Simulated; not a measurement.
# Ni2Pd2F10, r2SCAN: a self-consistent calculation at fixed positions

Program: an electronic-structure code (development build), plane waves with its own PAW datasets. The cell is a known structure type with other elements put in, at an estimated volume. It was generated, and needn't be a real material.

## Input

Lengths are in Å, energies in eV and positions fractional. Keys for the starting density, mixing and convergence are left out.

```yaml
crystal:
  lattice:
    - [3.53094, 3.702779, 0.0]
    - [3.53094, -3.702779, 0.0]
    - [3.201496, 0.0, -6.571025]
  atoms:
    - { symbol: Ni, position: [0.0, 0.0, 0.0] }
    - { symbol: Ni, position: [0.0, 0.0, 0.5] }
    - { symbol: Pd, position: [0.5, 0.5, 0.0] }
    - { symbol: Pd, position: [0.5, 0.5, 0.5] }
    - { symbol: F, position: [0.962, 0.038, 0.75] }
    - { symbol: F, position: [0.038, 0.962, 0.25] }
    - { symbol: F, position: [0.3063, 0.2803, 0.3762] }
    - { symbol: F, position: [0.7197, 0.6937, 0.1238] }
    - { symbol: F, position: [0.6937, 0.7197, 0.6238] }
    - { symbol: F, position: [0.2803, 0.3063, 0.8762] }
    - { symbol: F, position: [0.207, 0.737, 0.552] }
    - { symbol: F, position: [0.263, 0.793, 0.948] }
    - { symbol: F, position: [0.793, 0.263, 0.448] }
    - { symbol: F, position: [0.737, 0.207, 0.052] }
kpoints:
  mp_grid: { grid: [4, 4, 3], shift: [0.0, 0.0, 0.5] }
magnetization:
  spin_polarized: false
scf:
  occupations: { method: fermi_dirac }
  lower_state_search: "off"
hamiltonian:
  pseudopotentials: { kind: paw }
  xc: r2scan
basis:
  ecutwfc: 500
```

## Result

- Free energy: -33753.0060 eV per cell, -2410.9290 eV per atom (its zero depends on the PAW datasets)
- Energy extrapolated to zero smearing: -33752.9068 eV per cell
- Valence electrons: 142
- k-points at the start of the run: 17
- Spin: not polarised

Electrons near each atom are the smooth valence density's integral over a sphere (radii in Å: Ni 1.38, Pd 1.40, F 0.96). The spheres may overlap, only waves up to 11 Å⁻¹ are summed, and the values aren't ionic charges.

| Atom | Electrons |
|---|---|
| Ni 1 | 19.13 |
| Ni 2 | 19.13 |
| Pd 3 | 17.24 |
| Pd 4 | 17.24 |
| F 5 | 6.76 |
| F 6 | 6.76 |
| F 7 | 6.73 |
| F 8 | 6.73 |
| F 9 | 6.73 |
| F 10 | 6.73 |
| F 11 | 6.77 |
| F 12 | 6.77 |
| F 13 | 6.77 |
| F 14 | 6.77 |

Long-wave Fourier components of the smooth valence density, as its integral over the cell times exp(-iG·r), in electrons:

| h k l | d, Å | Re | Im |
|---|---|---|---|
| 0 1 0 | 4.820 | 9.71 | 0.00 |
| 1 0 0 | 4.820 | 9.71 | 0.00 |
| 0 1 1 | 4.703 | -2.62 | 0.00 |
| 1 0 1 | 4.703 | 2.62 | 0.00 |
| 1 -1 0 | 3.703 | 65.7 | 0.00 |
| 0 1 -1 | 3.386 | 7.41 | 0.00 |
| 1 0 -1 | 3.386 | -7.41 | 0.00 |
| 0 0 2 | 3.285 | 59.0 | 0.00 |
| 0 1 2 | 3.267 | 15.7 | 0.00 |
| 1 0 2 | 3.267 | 15.7 | 0.00 |
| 1 -1 1 | 3.226 | -6.38 | 0.00 |
| 1 -1 -1 | 3.226 | 6.38 | 0.00 |
| 1 1 0 | 3.174 | 64.3 | 0.00 |
| 1 1 2 | 3.044 | 48.4 | 0.00 |

This state isn't known to be the ground state.
